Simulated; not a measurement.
# F, PBE: a self-consistent calculation at fixed positions

Program: an electronic-structure code (development build), plane waves with its own PAW datasets. The system is an isolated atom, molecule or cluster in a periodic box.

## Input

Lengths are in Å, energies in eV and positions fractional. Keys for the starting density, mixing and convergence are left out.

```yaml
crystal:
  lattice:
    - [7.548996, 0.0, 0.0]
    - [0.0, 6.35788, 0.0]
    - [0.0, 0.0, 5.815045]
  atoms:
    - { symbol: F, position: [0.871097, 0.795929, 0.330619] }
kpoints:
  mp_grid: { grid: [1, 1, 1], shift: [0.0, 0.0, 0.0] }
magnetization:
  spin_polarized: false
scf:
  occupations: { method: fermi_dirac }
  lower_state_search: "off"
hamiltonian:
  pseudopotentials: { kind: paw }
  xc: pbe
basis:
  ecutwfc: 420
```

## Result

- Free energy: -804.0266 eV per cell, -804.0266 eV per atom (its zero depends on the PAW datasets)
- Energy extrapolated to zero smearing: -803.8914 eV per cell
- Valence electrons: 7
- k-points at the start of the run: 1
- Spin: not polarised

Electrons near each atom are the smooth valence density's integral over a sphere (radii in Å: F 0.96). The spheres may overlap, only waves up to 11 Å⁻¹ are summed, and the values aren't ionic charges.

| Atom | Electrons |
|---|---|
| F 1 | 6.24 |

Long-wave Fourier components of the smooth valence density, as its integral over the cell times exp(-iG·r), in electrons:

| h k l | d, Å | Re | Im |
|---|---|---|---|
| 1 0 0 | 7.549 | 4.60 | 4.83 |
| 0 1 0 | 6.358 | 1.86 | 6.27 |
| 0 0 1 | 5.815 | -3.13 | -5.64 |
| 1 1 0 | 4.863 | -3.11 | 5.41 |
| 1 -1 0 | 4.863 | 5.56 | -2.84 |
| 1 0 1 | 4.607 | 1.84 | -5.88 |
| 1 0 -1 | 4.607 | -5.96 | 1.55 |
| 0 1 1 | 4.291 | 4.23 | -4.32 |
| 0 1 -1 | 4.291 | -5.90 | -1.31 |
| 2 0 0 | 3.775 | -0.28 | 5.80 |
| 1 1 1 | 3.730 | 5.78 | 0.09 |
| 1 1 -1 | 3.730 | -2.99 | -4.95 |
| 1 -1 1 | 3.730 | -4.80 | -3.23 |
| 1 -1 -1 | 3.730 | -0.20 | 5.78 |

This state isn't known to be the ground state.
